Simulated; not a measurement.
# C2Fe2Se6, a composed functional: a self-consistent calculation at fixed positions

Program: an electronic-structure code (development build), plane waves with its own PAW datasets. The cell is a known structure type with other elements put in, then strained and with its atoms displaced. It was generated, and needn't be a real material.

## Input

Lengths are in Å, energies in eV and positions fractional. Keys for the starting density, mixing and convergence are left out.

```yaml
crystal:
  lattice:
    - [5.966196, -0.000649, 0.004817]
    - [-2.98366, 5.188973, 0.000697]
    - [-2.97821, 1.733651, 6.254092]
  atoms:
    - { symbol: C, position: [0.558536, 0.452371, 0.681211] }
    - { symbol: Fe, position: [0.830968, 0.140482, 0.480333] }
    - { symbol: Fe, position: [0.171309, 0.821697, 0.520521] }
    - { symbol: Se, position: [0.569959, 0.060205, 0.730949] }
    - { symbol: Se, position: [0.965594, 0.768062, 0.740188] }
    - { symbol: Se, position: [0.235732, 0.438903, 0.744479] }
    - { symbol: C, position: [0.448031, 0.546281, 0.349212] }
    - { symbol: Se, position: [0.397363, 0.907595, 0.215276] }
    - { symbol: Se, position: [0.05811, 0.26355, 0.237836] }
    - { symbol: Se, position: [0.764384, 0.586943, 0.234071] }
kpoints:
  mp_grid: { grid: [4, 4, 3], shift: [0.5, 0.0, 0.0] }
magnetization:
  spin_polarized: false
scf:
  occupations: { method: gaussian, width: 0.0352 }
  lower_state_search: "off"
hamiltonian:
  pseudopotentials: { kind: paw }
  xc: { exchange: r2scan, correlation: pbesol }
basis:
  ecutwfc: 500
```

## Result

- Free energy: -42383.1951 eV per cell, -4238.3195 eV per atom (its zero depends on the PAW datasets)
- Energy extrapolated to zero smearing: -42383.1928 eV per cell
- Valence electrons: 136
- k-points at the start of the run: 24
- Spin: not polarised

Electrons near each atom are the smooth valence density's integral over a sphere (radii in Å: C 1.06, Fe 1.40, Se 1.40). The spheres may overlap, only waves up to 11 Å⁻¹ are summed, and the values aren't ionic charges.

| Atom | Electrons |
|---|---|
| C 1 | 3.37 |
| Fe 2 | 15.62 |
| Fe 3 | 15.94 |
| Se 4 | 15.04 |
| Se 5 | 15.13 |
| Se 6 | 15.09 |
| C 7 | 3.41 |
| Se 8 | 14.99 |
| Se 9 | 15.03 |
| Se 10 | 14.91 |

Long-wave Fourier components of the smooth valence density, as its integral over the cell times exp(-iG·r), in electrons:

| h k l | d, Å | Re | Im |
|---|---|---|---|
| 0 0 1 | 6.255 | -29.9 | 0.71 |
| 0 1 0 | 5.000 | 9.01 | 6.16 |
| 1 0 0 | 4.989 | 12.6 | -4.28 |
| 1 -1 -1 | 4.986 | 4.43 | -0.20 |
| 0 1 1 | 4.543 | -15.3 | 1.80 |
| 1 -1 0 | 4.532 | -16.9 | 2.45 |
| 1 0 -1 | 4.526 | -17.3 | 0.26 |
| 1 0 1 | 3.478 | -3.79 | -1.86 |
| 0 1 -1 | 3.478 | -6.90 | -2.80 |
| 1 -1 -2 | 3.474 | 2.47 | -5.73 |
| 0 0 2 | 3.128 | -44.1 | -13.0 |
| 0 1 2 | 3.043 | 20.5 | -5.01 |
| 1 -1 1 | 3.039 | 12.5 | -3.18 |
| 1 0 -2 | 3.035 | 12.0 | 0.36 |

This state isn't known to be the ground state.
